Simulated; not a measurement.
# Mn4O8H4, r2SCAN: a self-consistent calculation at fixed positions

Program: an electronic-structure code (development build), plane waves with its own PAW datasets. The cell is a crystal's, with a point defect. It was generated, and needn't be a real material.

## Input

Lengths are in Å, energies in eV and positions fractional. Keys for the starting density, mixing and convergence are left out.

```yaml
crystal:
  lattice:
    - [5.30415, 0.220748, -0.277487]
    - [0.219624, 5.257464, 0.054471]
    - [-2.442225, -0.041254, 4.986844]
  atoms:
    - { symbol: Mn, position: [0.750248, 0.010843, 0.749948] }
    - { symbol: O, position: [0.239597, 0.497604, 0.743991] }
    - { symbol: Mn, position: [0.244001, 0.987823, 0.248583] }
    - { symbol: Mn, position: [0.769723, 0.493168, 0.259285] }
    - { symbol: Mn, position: [0.87633, 0.127016, 0.11657] }
    - { symbol: O, position: [0.120807, 0.633521, 0.391937] }
    - { symbol: O, position: [0.142865, 0.863384, 0.888056] }
    - { symbol: O, position: [0.881841, 0.378276, 0.622205] }
    - { symbol: O, position: [0.367342, 0.117909, 0.63258] }
    - { symbol: O, position: [0.627045, 0.628313, 0.863285] }
    - { symbol: O, position: [0.641302, 0.874126, 0.37301] }
    - { symbol: O, position: [0.374165, 0.365082, 0.132695] }
    - { symbol: H, position: [0.294905, 0.018887, 0.726353] }
    - { symbol: H, position: [0.735457, 0.519679, 0.780544] }
    - { symbol: H, position: [0.727653, 0.970387, 0.283463] }
    - { symbol: H, position: [0.288452, 0.470599, 0.224917] }
kpoints:
  mp_grid: { grid: [4, 4, 4], shift: [0.5, 0.0, 0.5] }
magnetization:
  spin_polarized: false
scf:
  occupations: { method: fermi_dirac }
  lower_state_search: "off"
hamiltonian:
  pseudopotentials: { kind: paw }
  xc: r2scan
basis:
  ecutwfc: 500
```

## Result

- Free energy: -20209.4992 eV per cell, -1263.0937 eV per atom (its zero depends on the PAW datasets)
- Energy extrapolated to zero smearing: -20209.2731 eV per cell
- Valence electrons: 112
- k-points at the start of the run: 32
- Spin: not polarised

Electrons near each atom are the smooth valence density's integral over a sphere (radii in Å: Mn 1.40, O 0.95, H 0.66). The spheres may overlap, only waves up to 11 Å⁻¹ are summed, and the values aren't ionic charges.

| Atom | Electrons |
|---|---|
| Mn 1 | 15.64 |
| O 2 | 5.20 |
| Mn 3 | 15.96 |
| Mn 4 | 15.25 |
| Mn 5 | 16.28 |
| O 6 | 5.52 |
| O 7 | 5.59 |
| O 8 | 5.53 |
| O 9 | 5.90 |
| O 10 | 5.71 |
| O 11 | 5.89 |
| O 12 | 5.77 |
| H 13 | 1.07 |
| H 14 | 0.93 |
| H 15 | 1.06 |
| H 16 | 1.04 |

Long-wave Fourier components of the smooth valence density, as its integral over the cell times exp(-iG·r), in electrons:

| h k l | d, Å | Re | Im |
|---|---|---|---|
| 0 1 0 | 5.242 | 13.2 | -5.47 |
| 0 0 1 | 4.851 | 4.64 | -11.9 |
| 1 0 -1 | 4.670 | 6.65 | 8.32 |
| 1 0 0 | 4.629 | 7.66 | 12.0 |
| 1 1 0 | 3.627 | 6.46 | -7.03 |
| 0 1 1 | 3.610 | 2.17 | -1.00 |
| 1 1 -1 | 3.596 | 40.9 | 4.61 |
| 0 1 -1 | 3.513 | 7.35 | -6.96 |
| 1 -1 -1 | 3.388 | 30.7 | 5.13 |
| 1 -1 0 | 3.332 | -3.05 | -0.46 |
| 1 0 -2 | 2.773 | 0.47 | -1.65 |
| 1 0 1 | 2.747 | -0.06 | -2.33 |
| 2 0 -1 | 2.649 | -5.46 | -0.53 |
| 0 2 0 | 2.621 | 32.2 | -4.37 |

This state isn't known to be the ground state.
